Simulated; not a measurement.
# Ag8Ga8S16, a composed functional: a self-consistent calculation at fixed positions

Program: an electronic-structure code (development build), plane waves with its own PAW datasets. The cell is a slab in vacuum. It was generated, and needn't be a real material.

## Input

Lengths are in Å, energies in eV and positions fractional. Keys for the starting density, mixing and convergence are left out.

```yaml
crystal:
  lattice:
    - [6.479476, 0.0, 0.0]
    - [2.320695, -5.143533, 0.0]
    - [0.0, 0.0, 32.834529]
  atoms:
    - { symbol: Ag, position: [0.084987, 0.973008, 0.034704] }
    - { symbol: Ag, position: [0.551981, 0.708336, 0.183639] }
    - { symbol: Ag, position: [0.970387, 0.448907, 0.351586] }
    - { symbol: Ag, position: [0.451289, 0.154697, 0.503874] }
    - { symbol: Ag, position: [0.884195, 0.000653, 0.141647] }
    - { symbol: Ag, position: [0.330018, 0.812896, 0.299547] }
    - { symbol: Ag, position: [0.790642, 0.545057, 0.456521] }
    - { symbol: Ag, position: [0.239447, 0.289747, 0.613255] }
    - { symbol: Ga, position: [0.374123, 0.324762, 0.098379] }
    - { symbol: Ga, position: [0.749432, 0.0859, 0.259411] }
    - { symbol: Ga, position: [0.203362, 0.807033, 0.414733] }
    - { symbol: Ga, position: [0.647576, 0.613003, 0.575782] }
    - { symbol: Ga, position: [0.711161, 0.58641, 0.071008] }
    - { symbol: Ga, position: [0.168827, 0.41913, 0.224399] }
    - { symbol: Ga, position: [0.620991, 0.100887, 0.377233] }
    - { symbol: Ga, position: [0.014845, 0.953052, 0.536527] }
    - { symbol: S, position: [0.991787, 0.308295, 0.091558] }
    - { symbol: S, position: [0.432731, 0.054389, 0.241605] }
    - { symbol: S, position: [0.886148, 0.817039, 0.401158] }
    - { symbol: S, position: [0.349958, 0.541735, 0.563088] }
    - { symbol: S, position: [0.583812, 0.907035, 0.126528] }
    - { symbol: S, position: [0.053929, 0.659767, 0.264904] }
    - { symbol: S, position: [0.487752, 0.498651, 0.42762] }
    - { symbol: S, position: [0.871352, 0.246651, 0.59421] }
    - { symbol: S, position: [0.782481, 0.803976, 0.010301] }
    - { symbol: S, position: [0.244644, 0.544639, 0.166757] }
    - { symbol: S, position: [0.723281, 0.276947, 0.312821] }
    - { symbol: S, position: [0.120052, 0.058398, 0.473321] }
    - { symbol: S, position: [0.379551, 0.54883, 0.047545] }
    - { symbol: S, position: [0.820426, 0.361501, 0.212688] }
    - { symbol: S, position: [0.268891, 0.106417, 0.367873] }
    - { symbol: S, position: [0.782785, 0.740301, 0.521376] }
kpoints:
  mp_grid: { grid: [3, 4, 1], shift: [0.0, 0.5, 0.0] }
magnetization:
  spin_polarized: false
scf:
  occupations: { method: fermi_dirac, width: 0.0499 }
  lower_state_search: "off"
hamiltonian:
  pseudopotentials: { kind: paw }
  xc: { exchange: r2scan, correlation: pbesol }
basis:
  ecutwfc: 500
```

## Result

- Free energy: -105806.7045 eV per cell, -3306.4595 eV per atom (its zero depends on the PAW datasets)
- Energy extrapolated to zero smearing: -105806.6413 eV per cell
- Valence electrons: 352
- k-points at the start of the run: 6
- Spin: not polarised

Electrons near each atom are the smooth valence density's integral over a sphere (radii in Å: Ag 1.40, Ga 1.40, S 1.32). The spheres may overlap, only waves up to 11 Å⁻¹ are summed, and the values aren't ionic charges.

| Atom | Electrons |
|---|---|
| Ag 1 | 17.96 |
| Ag 2 | 18.35 |
| Ag 3 | 18.22 |
| Ag 4 | 17.92 |
| Ag 5 | 18.03 |
| Ag 6 | 17.93 |
| Ag 7 | 18.18 |
| Ag 8 | 17.92 |
| Ga 9 | 12.11 |
| Ga 10 | 12.51 |
| Ga 11 | 12.74 |
| Ga 12 | 12.54 |
| Ga 13 | 12.41 |
| Ga 14 | 13.19 |
| Ga 15 | 12.35 |
| Ga 16 | 11.93 |
| S 17 | 5.65 |
| S 18 | 5.60 |
| S 19 | 5.87 |
| S 20 | 5.43 |
| S 21 | 5.63 |
| S 22 | 5.87 |
| S 23 | 5.69 |
| S 24 | 5.49 |
| S 25 | 5.11 |
| S 26 | 5.46 |
| S 27 | 5.56 |
| S 28 | 5.40 |
| S 29 | 5.49 |
| S 30 | 5.52 |
| S 31 | 5.60 |
| S 32 | 5.54 |

Long-wave Fourier components of the smooth valence density, as its integral over the cell times exp(-iG·r), in electrons:

| h k l | d, Å | Re | Im |
|---|---|---|---|
| 0 0 1 | 32.834 | -65.2 | -150 |
| 0 0 2 | 16.417 | 41.6 | -49.0 |
| 0 0 3 | 10.945 | -20.4 | -9.09 |
| 0 0 4 | 8.209 | -9.47 | -40.1 |
| 0 0 5 | 6.567 | 15.8 | -6.97 |
| 1 0 0 | 5.906 | 6.11 | 4.31 |
| 1 0 1 | 5.813 | 17.2 | 3.85 |
| 1 0 -1 | 5.813 | -6.24 | 4.50 |
| 1 0 2 | 5.558 | 6.78 | 16.9 |
| 1 0 -2 | 5.558 | 11.2 | -1.95 |
| 0 0 6 | 5.472 | -15.4 | -15.1 |
| 1 0 3 | 5.198 | 39.4 | -35.6 |
| 1 0 -3 | 5.198 | 7.01 | -12.5 |
| 0 1 0 | 5.144 | 2.30 | 3.07 |

This state isn't known to be the ground state.
